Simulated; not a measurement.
# BaTiO3, r2SCAN: a self-consistent calculation at fixed positions

Program: an electronic-structure code (development build), plane waves with its own PAW datasets. The cell matches entry 9016084 of the Crystallography Open Database, at 1.004 times its volume per atom.

## Input

Lengths are in Å, energies in eV and positions fractional. Keys for the starting density, mixing and convergence are left out.

```yaml
crystal:
  lattice:
    - [-3.98952496, 0.0, 0.0]
    - [0.0, -2.84091307, 2.84967499]
    - [0.0, 2.84091307, 2.84967499]
  atoms:
    - { symbol: Ba, position: [0.0, 0.0, 0.0] }
    - { symbol: Ti, position: [0.5, 0.5079, 0.5079] }
    - { symbol: O, position: [0.0, 0.4921, 0.4921] }
    - { symbol: O, position: [0.5, 0.99371, 0.50251] }
    - { symbol: O, position: [0.5, 0.50251, 0.99371] }
kpoints:
  mp_grid: { grid: [5, 5, 5], shift: [0.5, 0.5, 0.5] }
magnetization:
  spin_polarized: false
scf:
  occupations: { method: gaussian, width: 0.0136 }
  lower_state_search: "off"
hamiltonian:
  pseudopotentials: { kind: paw }
  xc: r2scan
basis:
  ecutwfc: 500
```

## Result

- Free energy: -10183.7942 eV per cell, -2036.7588 eV per atom (its zero depends on the PAW datasets)
- Energy extrapolated to zero smearing: -10183.7942 eV per cell
- Valence electrons: 40
- k-points at the start of the run: 27
- Spin: not polarised

Electrons near each atom are the smooth valence density's integral over a sphere (radii in Å: Ba 1.40, Ti 1.40, O 0.95). The spheres may overlap, only waves up to 11 Å⁻¹ are summed, and the values aren't ionic charges.

| Atom | Electrons |
|---|---|
| Ba 1 | 7.44 |
| Ti 2 | 11.62 |
| O 3 | 5.74 |
| O 4 | 5.74 |
| O 5 | 5.74 |

Long-wave Fourier components of the smooth valence density, as its integral over the cell times exp(-iG·r), in electrons:

| h k l | d, Å | Re | Im |
|---|---|---|---|
| 0 0 1 | 4.024 | -8.51 | 0.47 |
| 0 1 0 | 4.024 | -8.51 | 0.47 |
| 1 0 0 | 3.990 | -8.51 | 0.00 |
| 0 1 1 | 2.850 | 5.48 | -0.47 |
| 0 1 -1 | 2.841 | 5.52 | 0.00 |
| 1 0 1 | 2.833 | 5.48 | -0.81 |
| 1 0 -1 | 2.833 | 5.48 | 0.81 |
| 1 1 0 | 2.833 | 5.48 | -0.81 |
| 1 -1 0 | 2.833 | 5.48 | 0.81 |
| 1 1 1 | 2.319 | 7.16 | 1.12 |
| 1 -1 -1 | 2.319 | 7.16 | -1.12 |
| 1 1 -1 | 2.314 | 7.12 | 0.00 |
| 1 -1 1 | 2.314 | 7.12 | 0.00 |
| 0 0 2 | 2.012 | 14.9 | -0.01 |

This state isn't known to be the ground state.
